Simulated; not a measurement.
# Ni2Mn4O8, PBE +U: a self-consistent calculation at fixed positions

Program: an electronic-structure code (development build), plane waves with its own PAW datasets. The cell is a known structure type with other elements put in, at an estimated volume. It was generated, and needn't be a real material.

## Input

Lengths are in Å, energies in eV and positions fractional. Keys for the starting density, mixing and convergence are left out.

```yaml
crystal:
  lattice:
    - [0.0, 4.09416311, 4.09416311]
    - [4.09416311, 0.0, 4.09416311]
    - [4.09416311, 4.09416311, 0.0]
  atoms:
    - { symbol: Ni, position: [0.0, 0.0, 0.0] }
    - { symbol: Ni, position: [0.25, 0.25, 0.25] }
    - { symbol: Mn, position: [0.625, 0.625, 0.625] }
    - { symbol: Mn, position: [0.125, 0.625, 0.625] }
    - { symbol: Mn, position: [0.625, 0.625, 0.125] }
    - { symbol: Mn, position: [0.625, 0.125, 0.625] }
    - { symbol: O, position: [0.394, 0.394, 0.394] }
    - { symbol: O, position: [0.432, 0.856, 0.856] }
    - { symbol: O, position: [0.394, 0.394, 0.818] }
    - { symbol: O, position: [0.856, 0.432, 0.856] }
    - { symbol: O, position: [0.818, 0.394, 0.394] }
    - { symbol: O, position: [0.856, 0.856, 0.856] }
    - { symbol: O, position: [0.394, 0.818, 0.394] }
    - { symbol: O, position: [0.856, 0.856, 0.432] }
kpoints:
  mp_grid: { grid: [4, 4, 4], shift: [0.0, 0.0, 0.0] }
magnetization:
  spin_polarized: true
scf:
  occupations: { method: fermi_dirac }
hamiltonian:
  pseudopotentials: { kind: paw }
  xc: pbe
  hubbard:
    projectors: all-electron-ortho-atomic
    sites: [{ species: Ni, l: d, u_eff: 5.46 }]
basis:
  ecutwfc: 420
```

## Result

- Free energy: -31810.0483 eV per cell, -2272.1463 eV per atom (its zero depends on the PAW datasets)
- Energy extrapolated to zero smearing: -31809.9700 eV per cell
- Valence electrons: 144
- k-points at the start of the run: 36 (the crystal's symmetry wasn't imposed)
- Spin: collinear
- Total spin moment of the cell: about 8.0 μB

Electrons near each atom are the smooth valence density's integral over a sphere (radii in Å: Ni 1.38, Mn 1.40, O 0.95). The spheres may overlap, only waves up to 11 Å⁻¹ are summed, and the values aren't ionic charges. The spin moments are the program's own, from other spheres that don't overlap.

| Atom | Electrons | Spin moment, μB |
|---|---|---|
| Ni 1 | 17.59 | -0.90 |
| Ni 2 | 17.59 | -0.90 |
| Mn 3 | 15.97 | 2.07 |
| Mn 4 | 15.97 | 2.07 |
| Mn 5 | 15.97 | 2.08 |
| Mn 6 | 15.97 | 2.08 |
| O 7 | 5.78 | 0.03 |
| O 8 | 5.78 | 0.03 |
| O 9 | 5.78 | 0.03 |
| O 10 | 5.78 | 0.03 |
| O 11 | 5.79 | 0.03 |
| O 12 | 5.79 | 0.03 |
| O 13 | 5.78 | 0.03 |
| O 14 | 5.78 | 0.03 |

Long-wave Fourier components of the smooth valence density, as its integral over the cell times exp(-iG·r), in electrons:

| h k l | d, Å | Re | Im |
|---|---|---|---|
| 0 0 1 | 4.728 | -7.24 | 7.24 |
| 0 1 0 | 4.728 | -7.24 | 7.24 |
| 1 0 0 | 4.728 | -7.21 | 7.21 |
| 1 1 1 | 4.728 | -7.21 | -7.21 |
| 0 1 1 | 4.094 | 0.00 | 0.05 |
| 1 2 1 | 2.895 | 28.7 | 0.03 |
| 2 1 1 | 2.895 | 28.8 | 0.06 |
| 0 1 -1 | 2.895 | 28.6 | 0.00 |
| 1 0 -1 | 2.895 | 28.7 | 0.03 |
| 1 1 2 | 2.895 | 28.7 | 0.03 |
| 1 -1 0 | 2.895 | 28.7 | 0.03 |
| 1 1 -1 | 2.469 | 23.6 | -23.6 |
| 1 2 0 | 2.469 | 23.6 | 23.6 |
| 1 2 2 | 2.469 | 23.7 | -23.6 |

This state isn't known to be the ground state.
